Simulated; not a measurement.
# Mg2Mo2N4, PBE with spin-orbit coupling: a self-consistent calculation at fixed positions

Program: an electronic-structure code (development build), plane waves with its own PAW datasets. The cell is strained, with displaced atoms. It was generated, and needn't be a real material.

## Input

Lengths are in Å, energies in eV and positions fractional. Keys for the starting density, mixing and convergence are left out.

```yaml
crystal:
  lattice:
    - [2.985847, 0.028702, -0.024247]
    - [-1.468062, 2.510538, -0.00079]
    - [-0.087885, -0.054045, 10.653914]
  atoms:
    - { symbol: Mg, position: [0.016053, 0.03378, 0.005084] }
    - { symbol: Mg, position: [0.011098, 0.024918, 0.509249] }
    - { symbol: Mo, position: [0.346463, 0.702157, 0.755341], spin: 2, spin_axis: [-0.00825, -0.00507, 0.99995] }
    - { symbol: Mo, position: [0.675036, 0.327881, 0.258379], spin: 2, spin_axis: [-0.00825, -0.00507, 0.99995] }
    - { symbol: "N", position: [0.33764, 0.648841, 0.151776] }
    - { symbol: "N", position: [0.67593, 0.32148, 0.637375] }
    - { symbol: "N", position: [0.336715, 0.684111, 0.36978] }
    - { symbol: "N", position: [0.671341, 0.324468, 0.867963] }
kpoints:
  mp_grid: { grid: [7, 7, 2], shift: [0.5, 0.5, 0.5] }
magnetization:
  noncollinear: true
  spin_orbit: true
scf:
  occupations: { method: fermi_dirac, width: 0.0868 }
hamiltonian:
  pseudopotentials: { kind: paw_fr }
  xc: pbe
basis:
  ecutwfc: 420
```

## Result

- Free energy: -15304.0688 eV per cell, -1913.0086 eV per atom (its zero depends on the PAW datasets)
- Energy extrapolated to zero smearing: -15304.0628 eV per cell
- Valence electrons: 68
- k-points at the start of the run: 98
- Spin: spinor wavefunctions, with every site's spin moment under 0.01 μB

Electrons near each atom are the smooth valence density's integral over a sphere (radii in Å: Mg 1.40, Mo 1.40, N 1.02). The spheres may overlap, only waves up to 11 Å⁻¹ are summed, and the values aren't ionic charges.

| Atom | Electrons |
|---|---|
| Mg 1 | 9.35 |
| Mg 2 | 9.50 |
| Mo 3 | 13.33 |
| Mo 4 | 13.47 |
| N 5 | 5.09 |
| N 6 | 5.05 |
| N 7 | 5.07 |
| N 8 | 5.07 |

Long-wave Fourier components of the smooth valence density, as the integral over the cell of the density times exp(-iG·r), in electrons:

| h k l | d, Å | Re | Im |
|---|---|---|---|
| 0 0 1 | 10.652 | -0.64 | 0.02 |
| 0 0 2 | 5.326 | -8.07 | 0.66 |
| 0 0 3 | 3.551 | 0.06 | 1.37 |
| 0 0 4 | 2.663 | 14.9 | -2.77 |
| 1 0 0 | 2.592 | 0.64 | -0.48 |
| 1 -1 0 | 2.548 | -0.77 | 1.51 |
| 1 0 -1 | 2.529 | -2.92 | -0.16 |
| 0 1 0 | 2.524 | 2.57 | -2.21 |
| 1 0 1 | 2.507 | 3.06 | -0.57 |
| 1 -1 -1 | 2.483 | 3.11 | 0.96 |
| 1 -1 1 | 2.473 | -1.93 | -0.12 |
| 0 1 -1 | 2.462 | 3.29 | -1.97 |
| 0 1 1 | 2.451 | -3.77 | 1.17 |
| 1 0 -2 | 2.348 | 19.2 | 0.62 |

This state isn't known to be the ground state.
